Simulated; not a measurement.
# Au4I4, PBE: a self-consistent calculation at fixed positions

Program: an electronic-structure code (development build), plane waves with its own PAW datasets. The cell is strained, with displaced atoms. It was generated, and needn't be a real material.

## Input

Lengths are in Å, energies in eV and positions fractional. Keys for the starting density, mixing and convergence are left out.

```yaml
crystal:
  lattice:
    - [4.425386, 0.085149, 0.085803]
    - [0.085149, 4.361057, -0.02947]
    - [0.270822, -0.093016, 13.824582]
  atoms:
    - { symbol: Au, position: [0.999325, 0.004424, 0.001661] }
    - { symbol: Au, position: [0.523489, 0.999847, 0.50008] }
    - { symbol: Au, position: [0.509164, 0.523245, 0.00531] }
    - { symbol: Au, position: [0.007149, 0.484852, 0.501163] }
    - { symbol: I, position: [0.242449, 0.262275, 0.157629] }
    - { symbol: I, position: [0.244243, 0.268486, 0.64892] }
    - { symbol: I, position: [0.756238, 0.745716, 0.337295] }
    - { symbol: I, position: [0.745912, 0.738872, 0.845138] }
kpoints:
  mp_grid: { grid: [4, 4, 2], shift: [0.0, 0.0, 0.5] }
magnetization:
  spin_polarized: false
scf:
  occupations: { method: fermi_dirac, width: 0.0536 }
  lower_state_search: "off"
hamiltonian:
  pseudopotentials: { kind: paw }
  xc: pbe
basis:
  ecutwfc: 420
```

## Result

- Free energy: -82649.1852 eV per cell, -10331.1482 eV per atom (its zero depends on the PAW datasets)
- Energy extrapolated to zero smearing: -82649.1852 eV per cell
- Valence electrons: 144
- k-points at the start of the run: 16
- Spin: not polarised

Electrons near each atom are the smooth valence density's integral over a sphere (radii in Å: Au 1.40, I 1.40). The spheres may overlap, only waves up to 11 Å⁻¹ are summed, and the values aren't ionic charges.

| Atom | Electrons |
|---|---|
| Au 1 | 17.72 |
| Au 2 | 17.80 |
| Au 3 | 17.78 |
| Au 4 | 17.80 |
| I 5 | 15.07 |
| I 6 | 15.16 |
| I 7 | 15.07 |
| I 8 | 15.08 |

Long-wave Fourier components of the smooth valence density, as its integral over the cell times exp(-iG·r), in electrons:

| h k l | d, Å | Re | Im |
|---|---|---|---|
| 0 0 1 | 13.816 | -0.07 | -1.63 |
| 0 0 2 | 6.908 | 45.8 | -2.53 |
| 0 0 3 | 4.605 | -0.33 | 2.42 |
| 1 0 0 | 4.420 | 1.43 | 2.47 |
| 0 1 0 | 4.358 | -3.50 | 0.46 |
| 1 0 1 | 4.259 | -0.51 | 0.12 |
| 0 1 -1 | 4.174 | 0.10 | 4.71 |
| 1 0 -1 | 4.163 | -0.47 | 0.89 |
| 0 1 1 | 4.139 | 0.12 | 3.54 |
| 1 0 2 | 3.792 | -44.3 | 0.35 |
| 0 1 -2 | 3.711 | 44.7 | -3.13 |
| 0 1 2 | 3.662 | -41.5 | 0.66 |
| 1 0 -2 | 3.659 | 42.8 | 1.08 |
| 0 0 4 | 3.454 | 20.2 | -5.01 |

This state isn't known to be the ground state.
